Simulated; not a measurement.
# Pt5Eu2P2, a composed functional: a self-consistent calculation at fixed positions

Program: an electronic-structure code (development build), plane waves with its own PAW datasets. The cell is a crystal's, with a point defect. It was generated, and needn't be a real material.

## Input

Lengths are in Å, energies in eV and positions fractional. Keys for the starting density, mixing and convergence are left out.

```yaml
crystal:
  lattice:
    - [5.79501, 0.001507, -0.002882]
    - [0.001507, 5.792644, -0.001025]
    - [-0.00272, -0.000967, 5.469503]
  atoms:
    - { symbol: Pt, position: [0.996111, 0.490515, 0.140155] }
    - { symbol: Pt, position: [0.492048, 0.993749, 0.851532] }
    - { symbol: Pt, position: [0.251643, 0.257705, 0.497329] }
    - { symbol: Pt, position: [0.758655, 0.750796, 0.49888] }
    - { symbol: Pt, position: [0.746565, 0.249679, 0.497506] }
    - { symbol: Eu, position: [0.999854, 0.000857, 0.992704] }
    - { symbol: Eu, position: [0.499562, 0.497764, 0.996453] }
    - { symbol: P, position: [0.99514, 0.510717, 0.709776] }
    - { symbol: P, position: [0.509945, 0.002822, 0.273015] }
kpoints:
  mp_grid: { grid: [3, 3, 4], shift: [0.0, 0.0, 0.0] }
magnetization:
  spin_polarized: false
scf:
  occupations: { method: fermi_dirac }
  lower_state_search: "off"
hamiltonian:
  pseudopotentials: { kind: paw }
  xc: { exchange: pbe, correlation: lda }
basis:
  ecutwfc: 420
```

## Result

- Free energy: -82287.6928 eV per cell, -9143.0770 eV per atom (its zero depends on the PAW datasets)
- Energy extrapolated to zero smearing: -82287.2440 eV per cell
- Valence electrons: 134
- k-points at the start of the run: 19
- Spin: not polarised

Electrons near each atom are the smooth valence density's integral over a sphere (radii in Å: Pt 1.40, Eu 1.40, P 1.39). The spheres may overlap, only waves up to 11 Å⁻¹ are summed, and the values aren't ionic charges.

| Atom | Electrons |
|---|---|
| Pt 1 | 17.15 |
| Pt 2 | 17.16 |
| Pt 3 | 17.06 |
| Pt 4 | 17.14 |
| Pt 5 | 17.14 |
| Eu 6 | 14.76 |
| Eu 7 | 14.75 |
| P 8 | 5.14 |
| P 9 | 5.09 |

Long-wave Fourier components of the smooth valence density, as its integral over the cell times exp(-iG·r), in electrons:

| h k l | d, Å | Re | Im |
|---|---|---|---|
| 1 0 0 | 5.795 | 0.37 | 15.4 |
| 0 1 0 | 5.793 | -0.62 | -15.9 |
| 0 0 1 | 5.470 | -0.85 | 0.76 |
| 1 1 0 | 4.098 | -22.3 | 0.05 |
| 1 -1 0 | 4.096 | 4.77 | -0.30 |
| 1 0 -1 | 3.980 | -1.01 | 1.77 |
| 0 1 -1 | 3.978 | 1.91 | -3.05 |
| 0 1 1 | 3.976 | -1.31 | 28.7 |
| 1 0 1 | 3.976 | 0.91 | -28.8 |
| 1 1 -1 | 3.281 | 18.5 | -3.32 |
| 1 -1 -1 | 3.279 | -5.57 | 0.24 |
| 1 1 1 | 3.278 | 18.8 | -2.39 |
| 1 -1 1 | 3.278 | -4.13 | 0.84 |
| 2 0 0 | 2.897 | 11.4 | 2.45 |

This state isn't known to be the ground state.
